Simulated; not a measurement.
# Rh3Np, a composed functional: a self-consistent calculation at fixed positions

Program: an electronic-structure code (development build), plane waves with its own PAW datasets. The cell matches entry 1523565 of the Crystallography Open Database, at 1.001 times its volume per atom.

## Input

Lengths are in Å, energies in eV and positions fractional. Keys for the starting density, mixing and convergence are left out.

```yaml
crystal:
  lattice:
    - [4.03501145, 0.0, 0.0]
    - [0.0, 4.03501145, 0.0]
    - [0.0, 0.0, 4.03501145]
  atoms:
    - { symbol: Rh, position: [0.0, 0.5, 0.5] }
    - { symbol: Rh, position: [0.5, 0.0, 0.5] }
    - { symbol: Rh, position: [0.5, 0.5, 0.0] }
    - { symbol: Np, position: [0.0, 0.0, 0.0] }
kpoints:
  mp_grid: { grid: [5, 5, 5], shift: [0.0, 0.0, 0.0] }
magnetization:
  spin_polarized: false
scf:
  occupations: { method: fermi_dirac }
  lower_state_search: "off"
hamiltonian:
  pseudopotentials: { kind: paw }
  xc: { exchange: { rpbe: 0.86, rpw86: 0.14 }, correlation: pbe }
basis:
  ecutwfc: 420
```

## Result

- Free energy: -33843.5877 eV per cell, -8460.8969 eV per atom (its zero depends on the PAW datasets)
- Energy extrapolated to zero smearing: -33843.4279 eV per cell
- Valence electrons: 66
- k-points at the start of the run: 10
- Spin: not polarised

Electrons near each atom are the smooth valence density's integral over a sphere (radii in Å: Rh 1.40, Np 1.40). The spheres may overlap, only waves up to 11 Å⁻¹ are summed, and the values aren't ionic charges.

| Atom | Electrons |
|---|---|
| Rh 1 | 16.35 |
| Rh 2 | 16.35 |
| Rh 3 | 16.35 |
| Np 4 | 12.28 |

Long-wave Fourier components of the smooth valence density, as the integral over the cell of the density times exp(-iG·r), in electrons:

| h k l | d, Å | Re | Im |
|---|---|---|---|
| 0 0 1 | 4.035 | -3.87 | 0.00 |
| 0 1 0 | 4.035 | -3.87 | 0.00 |
| 1 0 0 | 4.035 | -3.87 | 0.00 |
| 0 1 1 | 2.853 | -4.30 | 0.00 |
| 0 1 -1 | 2.853 | -4.30 | 0.00 |
| 1 0 1 | 2.853 | -4.30 | 0.00 |
| 1 0 -1 | 2.853 | -4.30 | 0.00 |
| 1 1 0 | 2.853 | -4.30 | 0.00 |
| 1 -1 0 | 2.853 | -4.30 | 0.00 |
| 1 1 1 | 2.330 | 28.7 | 0.00 |
| 1 1 -1 | 2.330 | 28.7 | 0.00 |
| 1 -1 1 | 2.330 | 28.7 | 0.00 |
| 1 -1 -1 | 2.330 | 28.7 | 0.00 |
| 0 0 2 | 2.018 | 23.0 | 0.00 |

This state isn't known to be the ground state.
